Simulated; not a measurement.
# P2Rh2Ba, RPBE: a self-consistent calculation at fixed positions

Program: an electronic-structure code (development build), plane waves with its own PAW datasets. The cell is a known structure type with other elements put in, then strained and with its atoms displaced. It was generated, and needn't be a real material.

## Input

Lengths are in Å, energies in eV and positions fractional. Keys for the starting density, mixing and convergence are left out.

```yaml
crystal:
  lattice:
    - [-0.01328, 3.9224, 0.036281]
    - [3.863487, -0.01328, -0.125941]
    - [2.125729, 1.896764, -6.437291]
  atoms:
    - { symbol: P, position: [0.28769, 0.293717, 0.311842] }
    - { symbol: P, position: [0.595289, 0.613271, 0.741294] }
    - { symbol: Rh, position: [0.784321, 0.320698, 0.465492] }
    - { symbol: Rh, position: [0.285263, 0.704764, 0.533275] }
    - { symbol: Ba, position: [0.001817, 0.032009, 0.963419] }
kpoints:
  mp_grid: { grid: [5, 5, 3], shift: [0.5, 0.0, 0.0] }
magnetization:
  spin_polarized: false
scf:
  occupations: { method: fermi_dirac, width: 0.0263 }
  lower_state_search: "off"
hamiltonian:
  pseudopotentials: { kind: paw }
  xc: rpbe
basis:
  ecutwfc: 420
```

## Result

- Free energy: -20299.9342 eV per cell, -4059.9868 eV per atom (its zero depends on the PAW datasets)
- Energy extrapolated to zero smearing: -20299.9308 eV per cell
- Valence electrons: 54
- k-points at the start of the run: 38
- Spin: not polarised

Electrons near each atom are the smooth valence density's integral over a sphere (radii in Å: P 1.39, Rh 1.40, Ba 1.40). The spheres may overlap, only waves up to 11 Å⁻¹ are summed, and the values aren't ionic charges.

| Atom | Electrons |
|---|---|
| P 1 | 5.35 |
| P 2 | 5.07 |
| Rh 3 | 16.72 |
| Rh 4 | 16.75 |
| Ba 5 | 7.47 |

Long-wave Fourier components of the smooth valence density, as its integral over the cell times exp(-iG·r), in electrons:

| h k l | d, Å | Re | Im |
|---|---|---|---|
| 0 0 1 | 6.382 | -24.1 | 1.95 |
| 1 0 0 | 3.768 | 2.01 | -1.06 |
| 0 1 1 | 3.760 | 4.93 | -0.65 |
| 1 0 1 | 3.730 | 6.46 | -0.84 |
| 0 1 0 | 3.629 | -6.80 | -1.01 |
| 0 0 2 | 3.191 | 20.3 | 3.12 |
| 0 1 2 | 2.953 | 7.43 | 0.61 |
| 1 0 -1 | 2.910 | 1.36 | 1.82 |
| 1 0 2 | 2.858 | -2.94 | 3.21 |
| 0 1 -1 | 2.771 | 15.9 | -0.89 |
| 1 -1 0 | 2.758 | -12.6 | 3.37 |
| 1 1 1 | 2.742 | -13.4 | 7.20 |
| 1 -1 -1 | 2.587 | 20.3 | -2.90 |
| 1 1 2 | 2.550 | 19.8 | -4.79 |

This state isn't known to be the ground state.
